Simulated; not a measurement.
# LuAl8Fe4, r2SCAN: a self-consistent calculation at fixed positions

Program: an electronic-structure code (development build), plane waves with its own PAW datasets. The cell is disordered. It was generated, and needn't be a real material.

## Input

Lengths are in Å, energies in eV and positions fractional. Keys for the starting density, mixing and convergence are left out.

```yaml
crystal:
  lattice:
    - [5.703248, -1.1818, -0.271793]
    - [0.399149, 6.114423, 0.937654]
    - [0.197643, 0.15722, 5.681118]
  atoms:
    - { symbol: Lu, position: [0.478378, 0.389034, 0.287275] }
    - { symbol: Al, position: [0.072603, 0.477586, 0.037212] }
    - { symbol: Al, position: [0.740409, 0.656627, 0.90548] }
    - { symbol: Al, position: [0.674347, 0.30419, 0.777446] }
    - { symbol: Al, position: [0.112638, 0.79582, 0.721922] }
    - { symbol: Al, position: [0.079072, 0.060872, 0.362846] }
    - { symbol: Al, position: [0.407721, 0.80221, 0.02235] }
    - { symbol: Al, position: [0.348578, 0.505065, 0.717684] }
    - { symbol: Al, position: [0.717077, 0.056209, 0.147405] }
    - { symbol: Fe, position: [0.096154, 0.115604, 0.921926] }
    - { symbol: Fe, position: [0.984411, 0.406548, 0.470123] }
    - { symbol: Fe, position: [0.508532, 0.978077, 0.605237] }
    - { symbol: Fe, position: [0.773553, 0.737812, 0.462502] }
kpoints:
  mp_grid: { grid: [3, 3, 3], shift: [0.5, 0.0, 0.0] }
magnetization:
  spin_polarized: false
scf:
  occupations: { method: fermi_dirac, width: 0.1485 }
  lower_state_search: "off"
hamiltonian:
  pseudopotentials: { kind: paw }
  xc: r2scan
basis:
  ecutwfc: 500
```

## Result

- Free energy: -37002.0825 eV per cell, -2846.3140 eV per atom (its zero depends on the PAW datasets)
- Energy extrapolated to zero smearing: -37001.5630 eV per cell
- Valence electrons: 113
- k-points at the start of the run: 14
- Spin: not polarised

Electrons near each atom are the smooth valence density's integral over a sphere (radii in Å: Lu 1.40, Al 1.40, Fe 1.40). The spheres may overlap, only waves up to 11 Å⁻¹ are summed, and the values aren't ionic charges.

| Atom | Electrons |
|---|---|
| Lu 1 | 23.10 |
| Al 2 | 2.62 |
| Al 3 | 2.60 |
| Al 4 | 2.51 |
| Al 5 | 2.82 |
| Al 6 | 2.42 |
| Al 7 | 2.50 |
| Al 8 | 2.50 |
| Al 9 | 2.45 |
| Fe 10 | 15.64 |
| Fe 11 | 15.66 |
| Fe 12 | 15.67 |
| Fe 13 | 15.82 |

Long-wave Fourier components of the smooth valence density, as its integral over the cell times exp(-iG·r), in electrons:

| h k l | d, Å | Re | Im |
|---|---|---|---|
| 0 1 0 | 6.034 | -5.88 | -13.6 |
| 1 0 0 | 5.770 | -7.07 | 5.13 |
| 0 0 1 | 5.593 | -27.1 | -8.77 |
| 0 1 1 | 4.528 | 3.06 | 16.6 |
| 1 -1 0 | 4.505 | 17.7 | -2.49 |
| 1 0 1 | 4.032 | 12.8 | -6.93 |
| 1 0 -1 | 4.000 | 4.74 | -31.1 |
| 1 1 0 | 3.901 | -17.7 | -5.97 |
| 0 1 -1 | 3.777 | 20.8 | -36.4 |
| 1 -1 -1 | 3.751 | 23.9 | 18.6 |
| 1 1 1 | 3.400 | 46.7 | -18.7 |
| 1 -1 1 | 3.307 | 4.37 | -17.8 |
| 1 1 -1 | 3.031 | 11.2 | 5.97 |
| 0 2 0 | 3.017 | 8.84 | 17.4 |

This state isn't known to be the ground state.
